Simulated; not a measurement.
# Ba3O6Pt3, PBE with spin-orbit coupling: a self-consistent calculation at fixed positions

Program: an electronic-structure code (development build), plane waves with its own PAW datasets. The cell is a known structure type with other elements put in, at an estimated volume. It was generated, and needn't be a real material.

## Input

Lengths are in Å, energies in eV and positions fractional. Keys for the starting density, mixing and convergence are left out.

```yaml
crystal:
  lattice:
    - [5.859809, 0.0, 0.0]
    - [-2.929904, 5.074748, 0.0]
    - [0.0, 0.0, 6.704035]
  atoms:
    - { symbol: Ba, position: [0.347, 0.0, 0.3333] }
    - { symbol: Ba, position: [0.0, 0.347, 0.66663] }
    - { symbol: Ba, position: [0.653, 0.653, 0.99997] }
    - { symbol: O, position: [0.698, 0.118, 0.04] }
    - { symbol: O, position: [0.882, 0.58, 0.37333] }
    - { symbol: O, position: [0.42, 0.302, 0.70667] }
    - { symbol: O, position: [0.118, 0.698, 0.96] }
    - { symbol: O, position: [0.58, 0.882, 0.62667] }
    - { symbol: O, position: [0.302, 0.42, 0.29333] }
    - { symbol: Pt, position: [0.418, 0.0, 0.8333] }
    - { symbol: Pt, position: [0.0, 0.418, 0.16663] }
    - { symbol: Pt, position: [0.582, 0.582, 0.49997] }
kpoints:
  mp_grid: { grid: [4, 4, 3], shift: [0.0, 0.0, 0.0] }
magnetization:
  noncollinear: true
  spin_orbit: true
scf:
  occupations: { method: gaussian, width: 0.2149 }
hamiltonian:
  pseudopotentials: { kind: paw_fr }
  xc: pbe
basis:
  ecutwfc: 420
```

## Result

- Free energy: -58936.4000 eV per cell, -4911.3667 eV per atom (its zero depends on the PAW datasets)
- Energy extrapolated to zero smearing: -58936.3209 eV per cell
- Valence electrons: 120
- k-points at the start of the run: 10
- Spin: spinor wavefunctions, with every site's spin moment under 0.01 μB

Electrons near each atom are the smooth valence density's integral over a sphere (radii in Å: Ba 1.40, O 0.95, Pt 1.40). The spheres may overlap, only waves up to 11 Å⁻¹ are summed, and the values aren't ionic charges.

| Atom | Electrons |
|---|---|
| Ba 1 | 7.45 |
| Ba 2 | 7.45 |
| Ba 3 | 7.45 |
| O 4 | 5.73 |
| O 5 | 5.73 |
| O 6 | 5.73 |
| O 7 | 5.72 |
| O 8 | 5.73 |
| O 9 | 5.72 |
| Pt 10 | 17.53 |
| Pt 11 | 17.53 |
| Pt 12 | 17.53 |

Long-wave Fourier components of the smooth valence density, as its integral over the cell times exp(-iG·r), in electrons:

| h k l | d, Å | Re | Im |
|---|---|---|---|
| 1 0 0 | 5.075 | -16.9 | 0.00 |
| 1 -1 0 | 5.075 | -16.9 | 0.00 |
| 0 1 0 | 5.075 | -16.9 | 0.00 |
| 1 0 1 | 4.046 | 15.0 | -25.9 |
| 1 0 -1 | 4.046 | 10.1 | 17.5 |
| 1 -1 1 | 4.046 | -20.2 | 0.00 |
| 1 -1 -1 | 4.046 | -30.0 | 0.00 |
| 0 1 1 | 4.046 | 10.1 | 17.5 |
| 0 1 -1 | 4.046 | 15.0 | -26.0 |
| 2 -1 0 | 2.930 | -24.6 | 13.3 |
| 1 1 0 | 2.930 | -24.6 | -13.3 |
| 1 -2 0 | 2.930 | -24.6 | -13.3 |
| 0 1 2 | 2.797 | -15.8 | 27.3 |
| 0 1 -2 | 2.797 | 4.07 | 7.06 |

This state isn't known to be the ground state.
